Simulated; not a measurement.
# Ho2Cl2O4H4, PBE: a self-consistent calculation at fixed positions

Program: an electronic-structure code (development build), plane waves with its own PAW datasets. The cell is a known structure type with other elements put in, at an estimated volume. It was generated, and needn't be a real material.

## Input

Lengths are in Å, energies in eV and positions fractional. Keys for the starting density, mixing and convergence are left out.

```yaml
crystal:
  lattice:
    - [6.157853, 0.0, 0.0]
    - [0.0, 3.712489, 0.0]
    - [-2.310183, 0.0, 6.252615]
  atoms:
    - { symbol: Ho, position: [0.29844, 0.25, 0.1233] }
    - { symbol: Ho, position: [0.70156, 0.75, 0.8767] }
    - { symbol: Cl, position: [0.2416, 0.75, 0.4347] }
    - { symbol: Cl, position: [0.7584, 0.25, 0.5653] }
    - { symbol: O, position: [0.1009, 0.75, 0.9135] }
    - { symbol: O, position: [0.8991, 0.25, 0.0865] }
    - { symbol: H, position: [0.1189, 0.75, 0.773] }
    - { symbol: H, position: [0.8811, 0.25, 0.227] }
    - { symbol: O, position: [0.5619, 0.75, 0.1646] }
    - { symbol: O, position: [0.4381, 0.25, 0.8354] }
    - { symbol: H, position: [0.687, 0.75, 0.3042] }
    - { symbol: H, position: [0.313, 0.25, 0.6958] }
kpoints:
  mp_grid: { grid: [3, 5, 3], shift: [0.0, 0.0, 0.0] }
magnetization:
  spin_polarized: false
scf:
  occupations: { method: fermi_dirac }
  lower_state_search: "off"
hamiltonian:
  pseudopotentials: { kind: paw }
  xc: pbe
basis:
  ecutwfc: 420
```

## Result

- Free energy: -27138.4734 eV per cell, -2261.5395 eV per atom (its zero depends on the PAW datasets)
- Energy extrapolated to zero smearing: -27137.7393 eV per cell
- Valence electrons: 84
- k-points at the start of the run: 15
- Spin: not polarised

Electrons near each atom are the smooth valence density's integral over a sphere (radii in Å: Ho 1.40, Cl 1.28, O 0.95, H 0.66). The spheres may overlap, only waves up to 11 Å⁻¹ are summed, and the values aren't ionic charges.

| Atom | Electrons |
|---|---|
| Ho 1 | 18.82 |
| Ho 2 | 18.82 |
| Cl 3 | 6.23 |
| Cl 4 | 6.23 |
| O 5 | 5.84 |
| O 6 | 5.84 |
| H 7 | 1.02 |
| H 8 | 1.02 |
| O 9 | 5.84 |
| O 10 | 5.84 |
| H 11 | 1.02 |
| H 12 | 1.02 |

Long-wave Fourier components of the smooth valence density, as its integral over the cell times exp(-iG·r), in electrons:

| h k l | d, Å | Re | Im |
|---|---|---|---|
| 0 0 1 | 6.253 | 30.5 | 0.00 |
| 1 0 0 | 5.776 | -11.0 | 0.00 |
| 1 0 -1 | 5.244 | 13.3 | 0.00 |
| 1 0 1 | 3.658 | -20.1 | 0.00 |
| 1 0 -2 | 3.263 | 21.0 | 0.00 |
| 0 1 1 | 3.192 | -13.4 | 0.00 |
| 0 1 -1 | 3.192 | 13.4 | 0.00 |
| 0 0 2 | 3.126 | 3.81 | 0.00 |
| 1 1 0 | 3.123 | -17.2 | 0.00 |
| 1 -1 0 | 3.123 | 17.2 | 0.00 |
| 2 0 -1 | 3.056 | -13.4 | 0.00 |
| 1 1 -1 | 3.030 | -15.5 | 0.00 |
| 1 -1 -1 | 3.030 | 15.5 | 0.00 |
| 2 0 0 | 2.888 | -19.8 | 0.00 |

This state isn't known to be the ground state.
